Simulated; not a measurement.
# K2Ho2S4, PBE: a self-consistent calculation at fixed positions

Program: an electronic-structure code (development build), plane waves with its own PAW datasets. The cell is strained, with displaced atoms. It was generated, and needn't be a real material.

## Input

Lengths are in Å, energies in eV and positions fractional. Keys for the starting density, mixing and convergence are left out.

```yaml
crystal:
  lattice:
    - [6.179602, 3.57794, -0.149753]
    - [-2.008589, 3.489124, -0.021458]
    - [1.943202, 1.080226, 7.62698]
  atoms:
    - { symbol: K, position: [0.968857, 0.960648, 0.008989] }
    - { symbol: K, position: [0.499594, 0.509788, 0.025135] }
    - { symbol: Ho, position: [0.052537, 0.485693, 0.474449] }
    - { symbol: Ho, position: [0.541409, 0.991173, 0.510446] }
    - { symbol: S, position: [0.256431, 0.511312, 0.707611] }
    - { symbol: S, position: [0.728043, 0.946035, 0.713369] }
    - { symbol: S, position: [0.24963, 0.989866, 0.306756] }
    - { symbol: S, position: [0.764166, 0.524985, 0.269773] }
kpoints:
  mp_grid: { grid: [3, 5, 3], shift: [0.0, 0.0, 0.5] }
magnetization:
  spin_polarized: false
scf:
  occupations: { method: fermi_dirac }
  lower_state_search: "off"
hamiltonian:
  pseudopotentials: { kind: paw }
  xc: pbe
basis:
  ecutwfc: 420
```

## Result

- Free energy: -29329.9622 eV per cell, -3666.2453 eV per atom (its zero depends on the PAW datasets)
- Energy extrapolated to zero smearing: -29329.2486 eV per cell
- Valence electrons: 84
- k-points at the start of the run: 23
- Spin: not polarised

Electrons near each atom are the smooth valence density's integral over a sphere (radii in Å: K 1.40, Ho 1.40, S 1.32). The spheres may overlap, only waves up to 11 Å⁻¹ are summed, and the values aren't ionic charges.

| Atom | Electrons |
|---|---|
| K 1 | 7.87 |
| K 2 | 7.86 |
| Ho 3 | 18.89 |
| Ho 4 | 18.93 |
| S 5 | 5.27 |
| S 6 | 5.37 |
| S 7 | 5.39 |
| S 8 | 5.31 |

Long-wave Fourier components of the smooth valence density, as the integral over the cell of the density times exp(-iG·r), in electrons:

| h k l | d, Å | Re | Im |
|---|---|---|---|
| 0 0 1 | 7.672 | -27.5 | -3.45 |
| 1 0 0 | 6.897 | -0.99 | 0.18 |
| 1 0 1 | 5.955 | -0.22 | -0.59 |
| 1 0 -1 | 4.573 | 1.43 | 7.62 |
| 0 1 0 | 4.026 | -0.29 | 3.87 |
| 0 0 2 | 3.836 | 28.8 | 0.12 |
| 1 0 2 | 3.797 | 3.04 | 7.63 |
| 0 1 -1 | 3.580 | -0.20 | -2.23 |
| 0 1 1 | 3.550 | -1.69 | 5.76 |
| 2 0 1 | 3.504 | -9.74 | 16.6 |
| 1 1 0 | 3.485 | -19.8 | 8.35 |
| 1 -1 0 | 3.469 | -15.5 | 10.6 |
| 2 0 0 | 3.449 | 22.2 | -14.3 |
| 1 -1 1 | 3.341 | 26.2 | -9.83 |

This state isn't known to be the ground state. Spin polarisation was switched off, and a magnetic state may lie much lower.
